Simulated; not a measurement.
# OsCr4S8, r2SCAN: a self-consistent calculation at fixed positions

Program: an electronic-structure code (development build), plane waves with its own PAW datasets. The cell is a crystal's, with a point defect. It was generated, and needn't be a real material.

## Input

Lengths are in Å, energies in eV and positions fractional. Keys for the starting density, mixing and convergence are left out.

```yaml
crystal:
  lattice:
    - [0.01551, 7.082763, -0.085046]
    - [5.830865, 0.013469, 0.055256]
    - [-2.863166, 1.833431, -5.625276]
  atoms:
    - { symbol: Os, position: [0.746298, 0.501699, 0.985026] }
    - { symbol: Cr, position: [0.125315, 0.782728, 0.523739] }
    - { symbol: Cr, position: [0.616308, 0.758926, 0.507012] }
    - { symbol: Cr, position: [0.387375, 0.235752, 0.500235] }
    - { symbol: Cr, position: [0.853999, 0.220139, 0.496128] }
    - { symbol: S, position: [0.435823, 0.461848, 0.24161] }
    - { symbol: S, position: [0.95693, 0.449318, 0.256831] }
    - { symbol: S, position: [0.068321, 0.510479, 0.740998] }
    - { symbol: S, position: [0.570157, 0.547799, 0.745225] }
    - { symbol: S, position: [0.19316, 0.917636, 0.24005] }
    - { symbol: S, position: [0.695249, 0.937257, 0.230291] }
    - { symbol: S, position: [0.321577, 0.050185, 0.774989] }
    - { symbol: S, position: [0.81175, 0.060062, 0.763745] }
kpoints:
  mp_grid: { grid: [3, 4, 3], shift: [0.5, 0.0, 0.0] }
magnetization:
  spin_polarized: false
scf:
  occupations: { method: gaussian, width: 0.0194 }
  lower_state_search: "off"
hamiltonian:
  pseudopotentials: { kind: paw }
  xc: r2scan
basis:
  ecutwfc: 500
```

## Result

- Free energy: -32177.8469 eV per cell, -2475.2190 eV per atom (its zero depends on the PAW datasets)
- Energy extrapolated to zero smearing: -32177.8447 eV per cell
- Valence electrons: 120
- k-points at the start of the run: 19
- Spin: not polarised

Electrons near each atom are the smooth valence density's integral over a sphere (radii in Å: Os 1.40, Cr 1.40, S 1.32). The spheres may overlap, only waves up to 11 Å⁻¹ are summed, and the values aren't ionic charges.

| Atom | Electrons |
|---|---|
| Os 1 | 15.07 |
| Cr 2 | 13.32 |
| Cr 3 | 13.36 |
| Cr 4 | 13.21 |
| Cr 5 | 13.47 |
| S 6 | 5.35 |
| S 7 | 5.25 |
| S 8 | 5.39 |
| S 9 | 5.48 |
| S 10 | 5.24 |
| S 11 | 5.55 |
| S 12 | 5.28 |
| S 13 | 5.56 |

Long-wave Fourier components of the smooth valence density, as its integral over the cell times exp(-iG·r), in electrons:

| h k l | d, Å | Re | Im |
|---|---|---|---|
| 1 0 0 | 6.702 | -2.69 | 14.9 |
| 0 0 1 | 5.575 | -33.6 | 3.26 |
| 1 0 1 | 5.191 | 0.45 | 11.6 |
| 0 1 -1 | 5.169 | -17.5 | 0.86 |
| 0 1 0 | 5.165 | -7.40 | 0.15 |
| 1 1 0 | 4.434 | 3.29 | -11.3 |
| 1 -1 1 | 4.417 | 3.20 | -10.9 |
| 1 1 -1 | 3.831 | -4.53 | -11.7 |
| 1 -1 0 | 3.817 | -0.47 | -10.8 |
| 1 0 -1 | 3.733 | 1.88 | 9.32 |
| 2 0 1 | 3.399 | -8.96 | -0.82 |
| 2 0 0 | 3.351 | -10.1 | -1.17 |
| 1 1 1 | 3.196 | -1.44 | -10.1 |
| 1 -1 2 | 3.191 | 1.54 | -11.3 |

This state isn't known to be the ground state.
